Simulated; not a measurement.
# SiCo2O4, r2SCAN +U: a self-consistent calculation at fixed positions

Program: an electronic-structure code (development build), plane waves with its own PAW datasets. The cell is a known structure type with other elements put in, at an estimated volume. It was generated, and needn't be a real material.

## Input

Lengths are in Å, energies in eV and positions fractional. Keys for the starting density, mixing and convergence are left out.

```yaml
crystal:
  lattice:
    - [0.0, 3.38321311, 0.0]
    - [3.38321311, 0.0, 0.0]
    - [1.69160655, 1.69160655, -5.0362643]
  atoms:
    - { symbol: Si, position: [0.0, 0.0, 0.0], spin: 0.0 }
    - { symbol: Co, position: [0.374, 0.374, 0.252], spin: 3.0 }
    - { symbol: Co, position: [0.626, 0.626, 0.748], spin: -3.0 }
    - { symbol: O, position: [0.5, 0.0, 0.0], spin: 0.0 }
    - { symbol: O, position: [0.0, 0.5, 0.0], spin: 0.0 }
    - { symbol: O, position: [0.1647, 0.1647, 0.6706], spin: 0.0 }
    - { symbol: O, position: [0.8353, 0.8353, 0.3294], spin: 0.0 }
kpoints:
  mp_grid: { grid: [6, 6, 4], shift: [0.0, 0.0, 0.0] }
magnetization:
  spin_polarized: true
scf:
  occupations: { method: fermi_dirac }
hamiltonian:
  pseudopotentials: { kind: paw }
  xc: r2scan
  hubbard: { projectors: atomic, sites: [{ species: Co, l: d, u_eff: 3.04 }] }
basis:
  ecutwfc: 500
```

## Result

- Free energy: -13172.9285 eV per cell, -1881.8469 eV per atom (its zero depends on the PAW datasets)
- Energy extrapolated to zero smearing: -13172.9285 eV per cell
- Valence electrons: 62
- k-points at the start of the run: 47
- Spin: collinear
- Total spin moment of the cell: about 0.0 μB

Electrons near each atom are the smooth valence density's integral over a sphere (radii in Å: Si 1.40, Co 1.39, O 0.95). The spheres may overlap, only waves up to 11 Å⁻¹ are summed, and the values aren't ionic charges. The spin moments are the program's own, from other spheres that don't overlap.

| Atom | Electrons | Spin moment, μB |
|---|---|---|
| Si 1 | 8.71 | 0.00 |
| Co 2 | 16.43 | 2.61 |
| Co 3 | 16.43 | -2.61 |
| O 4 | 6.14 | 0.00 |
| O 5 | 6.14 | 0.00 |
| O 6 | 5.91 | 0.01 |
| O 7 | 5.91 | -0.01 |

Long-wave Fourier components of the smooth valence density, as the integral over the cell of the density times exp(-iG·r), in electrons:

| h k l | d, Å | Re | Im |
|---|---|---|---|
| 0 0 1 | 5.036 | 7.54 | 0.00 |
| 0 1 0 | 3.207 | -12.0 | 0.00 |
| 0 1 1 | 3.207 | -12.0 | 0.00 |
| 1 0 0 | 3.207 | -12.0 | 0.00 |
| 1 0 1 | 3.207 | -12.0 | 0.00 |
| 0 0 2 | 2.518 | -18.6 | 0.00 |
| 1 1 1 | 2.392 | 22.3 | 0.00 |
| 1 -1 0 | 2.392 | 22.3 | 0.00 |
| 0 1 2 | 2.383 | 8.41 | 0.00 |
| 0 1 -1 | 2.383 | 8.41 | 0.00 |
| 1 0 2 | 2.383 | 8.41 | 0.00 |
| 1 0 -1 | 2.383 | 8.41 | 0.00 |
| 1 1 0 | 2.161 | -10.1 | 0.00 |
| 1 1 2 | 2.161 | -10.1 | 0.00 |

This state isn't known to be the ground state.
